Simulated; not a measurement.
# I2Tm2O2, r2SCAN +U: a self-consistent calculation at fixed positions

Program: an electronic-structure code (development build), plane waves with its own PAW datasets. The cell is strained, with displaced atoms. It was generated, and needn't be a real material.

## Input

Lengths are in Å, energies in eV and positions fractional. Keys for the starting density, mixing and convergence are left out.

```yaml
crystal:
  lattice:
    - [3.819282, -0.007241, -0.041695]
    - [-0.007241, 3.819217, 0.023933]
    - [-0.098321, 0.056436, 9.101074]
  atoms:
    - { symbol: I, position: [0.000958, 0.503267, 0.687482] }
    - { symbol: I, position: [0.470287, 0.010581, 0.322212] }
    - { symbol: Tm, position: [0.987933, 0.48584, 0.111745] }
    - { symbol: Tm, position: [0.497185, 0.997966, 0.883382] }
    - { symbol: O, position: [0.018845, 0.015668, 0.001581] }
    - { symbol: O, position: [0.506521, 0.510764, 0.999343] }
kpoints:
  mp_grid: { grid: [5, 5, 2], shift: [0.0, 0.0, 0.0] }
magnetization:
  spin_polarized: false
scf:
  occupations: { method: fermi_dirac, width: 0.058 }
hamiltonian:
  pseudopotentials: { kind: paw }
  xc: r2scan
  hubbard:
    projectors: all-electron-ortho-atomic
    sites: [{ species: Tm, l: f, u_eff: 3.59 }]
basis:
  ecutwfc: 500
```

## Result

- Free energy: -42045.1622 eV per cell, -7007.5270 eV per atom (its zero depends on the PAW datasets)
- Energy extrapolated to zero smearing: -42045.1424 eV per cell
- Valence electrons: 92
- k-points at the start of the run: 26
- Spin: not polarised

Electrons near each atom are the smooth valence density's integral over a sphere (radii in Å: I 1.40, Tm 1.40, O 0.95). The spheres may overlap, only waves up to 11 Å⁻¹ are summed, and the values aren't ionic charges.

| Atom | Electrons |
|---|---|
| I 1 | 15.21 |
| I 2 | 15.14 |
| Tm 3 | 21.05 |
| Tm 4 | 20.98 |
| O 5 | 5.86 |
| O 6 | 5.86 |

Eigenvalues of the Hubbard occupation matrices (for one spin):

- Tm 3 4f: 0.09 1.00 1.00 1.00 1.00 1.00 1.00
- Tm 4 4f: 0.10 1.00 1.00 1.00 1.00 1.00 1.00

Long-wave Fourier components of the smooth valence density, as its integral over the cell times exp(-iG·r), in electrons:

| h k l | d, Å | Re | Im |
|---|---|---|---|
| 0 0 1 | 9.099 | 31.3 | 0.87 |
| 0 0 2 | 4.550 | -1.55 | 1.17 |
| 0 1 0 | 3.819 | 0.02 | -2.06 |
| 1 0 0 | 3.819 | 0.14 | -1.71 |
| 1 0 -1 | 3.549 | 1.68 | 2.84 |
| 0 1 1 | 3.537 | -2.97 | 0.30 |
| 0 1 -1 | 3.506 | 1.11 | -2.13 |
| 1 0 1 | 3.494 | -0.02 | -0.23 |
| 0 0 3 | 3.033 | 11.3 | -2.66 |
| 1 0 -2 | 2.957 | -2.94 | 46.7 |
| 0 1 2 | 2.943 | -0.90 | 45.3 |
| 0 1 -2 | 2.907 | 0.86 | -45.0 |
| 1 0 2 | 2.894 | 2.67 | -43.9 |
| 1 -1 0 | 2.705 | -38.9 | -2.28 |

This state isn't known to be the ground state.
